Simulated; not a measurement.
# P2Sr2Ag2, a composed functional: a self-consistent calculation at fixed positions

Program: an electronic-structure code (development build), plane waves with its own PAW datasets. The cell is strained, with displaced atoms. It was generated, and needn't be a real material.

## Input

Lengths are in Å, energies in eV and positions fractional. Keys for the starting density, mixing and convergence are left out.

```yaml
crystal:
  lattice:
    - [4.408079, -0.038493, -0.127958]
    - [-2.237375, 3.787787, -0.037446]
    - [-0.238852, -0.218612, 8.362011]
  atoms:
    - { symbol: P, position: [0.3739, 0.684876, 0.237432] }
    - { symbol: P, position: [0.64667, 0.373185, 0.747188] }
    - { symbol: Sr, position: [0.012783, 0.977931, 0.023045] }
    - { symbol: Sr, position: [0.991937, 0.035164, 0.488186] }
    - { symbol: Ag, position: [0.358216, 0.696128, 0.734729] }
    - { symbol: Ag, position: [0.594707, 0.326478, 0.236657] }
kpoints:
  mp_grid: { grid: [5, 5, 2], shift: [0.5, 0.5, 0.5] }
magnetization:
  spin_polarized: false
scf:
  occupations: { method: fermi_dirac, width: 0.0119 }
  lower_state_search: "off"
hamiltonian:
  pseudopotentials: { kind: paw }
  xc: { exchange: pbe, correlation: lda }
basis:
  ecutwfc: 420
```

## Result

- Free energy: -24007.7702 eV per cell, -4001.2950 eV per atom (its zero depends on the PAW datasets)
- Energy extrapolated to zero smearing: -24007.7702 eV per cell
- Valence electrons: 68
- k-points at the start of the run: 25
- Spin: not polarised

Electrons near each atom are the smooth valence density's integral over a sphere (radii in Å: P 1.39, Sr 1.40, Ag 1.40). The spheres may overlap, only waves up to 11 Å⁻¹ are summed, and the values aren't ionic charges.

| Atom | Electrons |
|---|---|
| P 1 | 4.83 |
| P 2 | 4.61 |
| Sr 3 | 8.11 |
| Sr 4 | 8.06 |
| Ag 5 | 18.26 |
| Ag 6 | 18.40 |

Long-wave Fourier components of the smooth valence density, as the integral over the cell of the density times exp(-iG·r), in electrons:

| h k l | d, Å | Re | Im |
|---|---|---|---|
| 0 0 1 | 8.342 | 0.00 | -1.85 |
| 0 0 2 | 4.171 | -23.7 | -6.96 |
| 1 -1 0 | 3.833 | 0.68 | -1.92 |
| 1 0 0 | 3.768 | -13.2 | -3.13 |
| 0 1 0 | 3.764 | -3.12 | 0.96 |
| 1 0 -1 | 3.537 | -15.1 | -1.02 |
| 1 -1 -1 | 3.514 | 21.4 | 1.56 |
| 0 1 -1 | 3.502 | 21.2 | 0.00 |
| 1 -1 1 | 3.453 | -20.3 | -10.9 |
| 0 1 1 | 3.364 | -21.1 | -0.24 |
| 1 0 1 | 3.339 | 14.3 | 2.61 |
| 1 0 -2 | 2.909 | 29.6 | -0.45 |
| 0 1 -2 | 2.872 | 18.9 | -2.61 |
| 1 -1 -2 | 2.856 | 17.1 | 1.11 |

This state isn't known to be the ground state.
